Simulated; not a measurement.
# Ba3Zn2As4, PBE: a self-consistent calculation at fixed positions

Program: an electronic-structure code (development build), plane waves with its own PAW datasets. The cell is disordered. It was generated, and needn't be a real material.

## Input

Lengths are in Å, energies in eV and positions fractional. Keys for the starting density, mixing and convergence are left out.

```yaml
crystal:
  lattice:
    - [7.141226, -0.128416, 0.923759]
    - [-0.477611, 5.615549, -0.951164]
    - [-1.034556, -0.930168, 7.148103]
  atoms:
    - { symbol: Ba, position: [0.12126, 0.558298, 0.267767] }
    - { symbol: Ba, position: [0.318443, 0.713453, 0.787094] }
    - { symbol: Ba, position: [0.92587, 0.155224, 0.694613] }
    - { symbol: Zn, position: [0.555622, 0.838872, 0.427444] }
    - { symbol: Zn, position: [0.002612, 0.972218, 0.076109] }
    - { symbol: As, position: [0.71978, 0.613317, 0.951153] }
    - { symbol: As, position: [0.295116, 0.141847, 0.430597] }
    - { symbol: As, position: [0.668666, 0.393738, 0.280156] }
    - { symbol: As, position: [0.428205, 0.295388, 0.979457] }
kpoints:
  mp_grid: { grid: [3, 4, 3], shift: [0.0, 0.0, 0.5] }
magnetization:
  spin_polarized: false
scf:
  occupations: { method: gaussian, width: 0.0254 }
  lower_state_search: "off"
hamiltonian:
  pseudopotentials: { kind: paw }
  xc: pbe
basis:
  ecutwfc: 420
```

## Result

- Free energy: -43913.3159 eV per cell, -4879.2573 eV per atom (its zero depends on the PAW datasets)
- Energy extrapolated to zero smearing: -43913.3153 eV per cell
- Valence electrons: 114
- k-points at the start of the run: 19
- Spin: not polarised

Electrons near each atom are the smooth valence density's integral over a sphere (radii in Å: Ba 1.40, Zn 1.40, As 1.40). The spheres may overlap, only waves up to 11 Å⁻¹ are summed, and the values aren't ionic charges.

| Atom | Electrons |
|---|---|
| Ba 1 | 7.41 |
| Ba 2 | 7.39 |
| Ba 3 | 7.36 |
| Zn 4 | 11.02 |
| Zn 5 | 11.06 |
| As 6 | 13.87 |
| As 7 | 13.90 |
| As 8 | 13.73 |
| As 9 | 13.92 |

Long-wave Fourier components of the smooth valence density, as its integral over the cell times exp(-iG·r), in electrons:

| h k l | d, Å | Re | Im |
|---|---|---|---|
| 1 0 0 | 7.140 | -15.6 | 0.77 |
| 0 0 1 | 6.989 | 9.96 | -16.2 |
| 0 1 0 | 5.445 | -3.62 | -8.18 |
| 1 0 -1 | 5.121 | 2.97 | 7.47 |
| 0 1 -1 | 5.035 | -8.00 | -0.76 |
| 1 0 1 | 4.877 | 8.24 | 13.3 |
| 1 -1 0 | 4.630 | 21.8 | -19.6 |
| 1 -1 1 | 4.291 | 5.45 | -15.6 |
| 1 1 0 | 4.081 | 1.34 | -11.1 |
| 1 1 -1 | 3.958 | 14.0 | 11.4 |
| 0 1 1 | 3.808 | -19.7 | 4.57 |
| 2 0 0 | 3.570 | -2.68 | -2.55 |
| 1 -1 -1 | 3.538 | 32.5 | -15.4 |
| 0 0 2 | 3.494 | 16.0 | 21.6 |

This state isn't known to be the ground state.
